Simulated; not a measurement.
# CrCl2, a composed functional +U: a self-consistent calculation at fixed positions

Program: an electronic-structure code (development build), plane waves with its own PAW datasets. The cell is a known structure type with other elements put in, at an estimated volume. It was generated, and needn't be a real material.

## Input

Lengths are in Å, energies in eV and positions fractional. Keys for the starting density, mixing and convergence are left out.

```yaml
crystal:
  lattice:
    - [1.80727513, 3.13029064, 0.0]
    - [-1.80727513, 3.13029064, 0.0]
    - [0.0, 0.0, 5.85356236]
  atoms:
    - { symbol: Cr, position: [0.0, 0.0, 0.0] }
    - { symbol: Cl, position: [0.3333, 0.3334, 0.25] }
    - { symbol: Cl, position: [0.6667, 0.6666, 0.75] }
kpoints:
  mp_grid: { grid: [6, 6, 3], shift: [0.0, 0.0, 0.0] }
magnetization:
  spin_polarized: false
scf:
  occupations: { method: fermi_dirac }
  lower_state_search: "off"
hamiltonian:
  pseudopotentials: { kind: paw }
  xc:
    exchange: { pbe: { weight: 1.0, kappa: 0.803, mu: 0.2625 } }
    correlation: pbesol
  hubbard:
    projectors: all-electron-ortho-atomic
    sites: [{ species: Cr, l: d, u_eff: 2.21 }]
basis:
  ecutwfc: 420
```

## Result

- Free energy: -5577.7799 eV per cell, -1859.2600 eV per atom (its zero depends on the PAW datasets)
- Energy extrapolated to zero smearing: -5577.7788 eV per cell
- Valence electrons: 28
- k-points at the start of the run: 34
- Spin: not polarised

Electrons near each atom are the smooth valence density's integral over a sphere (radii in Å: Cr 1.40, Cl 1.28). The spheres may overlap, only waves up to 11 Å⁻¹ are summed, and the values aren't ionic charges.

| Atom | Electrons |
|---|---|
| Cr 1 | 12.90 |
| Cl 2 | 6.23 |
| Cl 3 | 6.23 |

Eigenvalues of the Hubbard occupation matrices (for one spin):

- Cr 1 3d: 0.07 0.17 0.17 0.98 0.98

Long-wave Fourier components of the smooth valence density, as the integral over the cell of the density times exp(-iG·r), in electrons:

| h k l | d, Å | Re | Im |
|---|---|---|---|
| 0 0 1 | 5.854 | 12.3 | 0.00 |
| 0 1 0 | 3.130 | 5.80 | 0.00 |
| 1 1 0 | 3.130 | 5.81 | 0.00 |
| 1 0 0 | 3.130 | 5.81 | 0.00 |
| 0 0 2 | 2.927 | 2.49 | 0.00 |
| 0 1 1 | 2.760 | 3.48 | 0.00 |
| 0 1 -1 | 2.760 | 14.1 | 0.00 |
| 1 0 1 | 2.760 | 3.48 | 0.00 |
| 1 0 -1 | 2.760 | 14.1 | 0.00 |
| 1 1 1 | 2.760 | 14.1 | 0.00 |
| 1 1 -1 | 2.760 | 3.48 | 0.00 |
| 0 1 2 | 2.138 | 8.95 | 0.00 |
| 0 1 -2 | 2.138 | 8.98 | 0.00 |
| 1 0 2 | 2.138 | 8.94 | 0.00 |

This state isn't known to be the ground state. Spin polarisation was switched off, and a magnetic state may lie much lower.
